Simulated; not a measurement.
# TiBe, PBEsol +U: a self-consistent calculation at fixed positions

Program: an electronic-structure code (development build), plane waves with its own PAW datasets. The cell is a known structure type with other elements put in, then strained and with its atoms displaced. It was generated, and needn't be a real material.

## Input

Lengths are in Å, energies in eV and positions fractional. Keys for the starting density, mixing and convergence are left out.

```yaml
crystal:
  lattice:
    - [0.007875, 2.147956, 2.229123]
    - [2.193997, -0.004937, 2.241934]
    - [2.166331, 2.133101, 0.022729]
  atoms:
    - { symbol: Ti, position: [0.006356, 0.0123, 0.976648] }
    - { symbol: Be, position: [0.526478, 0.480295, 0.499288] }
kpoints:
  mp_grid: { grid: [7, 7, 7], shift: [0.5, 0.0, 0.5] }
magnetization:
  spin_polarized: false
scf:
  occupations: { method: fermi_dirac }
  lower_state_search: "off"
hamiltonian:
  pseudopotentials: { kind: paw }
  xc: pbesol
  hubbard:
    projectors: all-electron-ortho-atomic
    sites: [{ species: Ti, l: d, u_eff: 2.46 }]
basis:
  ecutwfc: 420
```

## Result

- Free energy: -2559.6596 eV per cell, -1279.8298 eV per atom (its zero depends on the PAW datasets)
- Energy extrapolated to zero smearing: -2559.6302 eV per cell
- Valence electrons: 14
- k-points at the start of the run: 172
- Spin: not polarised

Electrons near each atom are the smooth valence density's integral over a sphere (radii in Å: Ti 1.40, Be 1.31). The spheres may overlap, only waves up to 11 Å⁻¹ are summed, and the values aren't ionic charges.

| Atom | Electrons |
|---|---|
| Ti 1 | 11.52 |
| Be 2 | 2.87 |

Eigenvalues of the Hubbard occupation matrices (for one spin):

- Ti 1 3d: 0.31 0.32 0.34 0.39 0.42

Long-wave Fourier components of the smooth valence density, as its integral over the cell times exp(-iG·r), in electrons:

| h k l | d, Å | Re | Im |
|---|---|---|---|
| 0 1 0 | 2.535 | 5.89 | -0.54 |
| 1 1 1 | 2.527 | 5.88 | 0.20 |
| 1 0 0 | 2.516 | 5.86 | -0.18 |
| 0 0 1 | 2.493 | 5.74 | 0.91 |
| 1 1 0 | 2.224 | 5.59 | -0.64 |
| 0 1 1 | 2.176 | 5.43 | 0.39 |
| 1 0 1 | 2.143 | 5.28 | 0.50 |
| 1 2 1 | 1.568 | 3.24 | -0.17 |
| 2 1 1 | 1.547 | 3.15 | -0.02 |
| 1 0 -1 | 1.543 | 3.10 | -0.59 |
| 0 1 -1 | 1.540 | 3.04 | -0.72 |
| 1 -1 0 | 1.534 | 3.09 | 0.14 |
| 1 1 2 | 1.520 | 2.99 | 0.55 |
| 2 2 1 | 1.340 | 2.38 | -0.21 |

This state isn't known to be the ground state.
